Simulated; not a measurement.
# SeLi2, PBE: a self-consistent calculation at fixed positions

Program: an electronic-structure code (development build), plane waves with its own PAW datasets. The cell is a known structure type with other elements put in, then strained and with its atoms displaced. It was generated, and needn't be a real material.

## Input

Lengths are in Å, energies in eV and positions fractional. Keys for the starting density, mixing and convergence are left out.

```yaml
crystal:
  lattice:
    - [0.026325, 3.09808, 2.959655]
    - [2.995779, 0.062682, 2.923298]
    - [2.983918, 3.049863, 0.074543]
  atoms:
    - { symbol: Se, position: [0.969095, 0.039881, 0.045021], spin: 0.3333 }
    - { symbol: Li, position: [0.188444, 0.225639, 0.259043], spin: 0.3333 }
    - { symbol: Li, position: [0.823236, 0.78929, 0.694489], spin: 0.3333 }
kpoints:
  mp_grid: { grid: [5, 5, 5], shift: [0.5, 0.0, 0.0] }
magnetization:
  spin_polarized: true
scf:
  occupations: { method: fermi_dirac, width: 0.0885 }
hamiltonian:
  pseudopotentials: { kind: paw }
  xc: pbe
basis:
  ecutwfc: 420
total_charge: -1.0
```

## Result

- Free energy: -5874.2566 eV per cell, -1958.0855 eV per atom (its zero depends on the PAW datasets)
- Energy extrapolated to zero smearing: -5874.2417 eV per cell
- Valence electrons: 23
- k-points at the start of the run: 63
- Spin: collinear, with every site's spin moment under 0.01 μB

Electrons near each atom are the smooth valence density's integral over a sphere (radii in Å: Se 1.40, Li 1.40). The spheres may overlap, only waves up to 11 Å⁻¹ are summed, and the values aren't ionic charges.

| Atom | Electrons |
|---|---|
| Se 1 | 15.36 |
| Li 2 | 3.19 |
| Li 3 | 3.17 |

Long-wave Fourier components of the smooth valence density, as its integral over the cell times exp(-iG·r), in electrons:

| h k l | d, Å | Re | Im |
|---|---|---|---|
| 1 1 1 | 3.496 | 9.54 | -4.09 |
| 1 0 0 | 3.454 | 13.3 | 2.22 |
| 0 1 0 | 3.399 | 12.2 | -2.95 |
| 0 0 1 | 3.380 | 10.4 | -3.40 |
| 1 0 1 | 3.041 | 7.49 | -1.42 |
| 0 1 1 | 2.977 | 5.78 | -6.01 |
| 1 1 0 | 2.902 | 7.88 | -0.37 |
| 2 1 1 | 2.140 | 10.2 | -1.17 |
| 1 1 2 | 2.132 | 9.60 | -4.18 |
| 1 -1 0 | 2.122 | 10.5 | 3.57 |
| 1 2 1 | 2.091 | 9.20 | -4.48 |
| 1 0 -1 | 2.065 | 9.52 | 3.23 |
| 0 1 -1 | 2.062 | 10.7 | -0.26 |
| 2 1 2 | 1.846 | 8.12 | -2.65 |

This state isn't known to be the ground state.
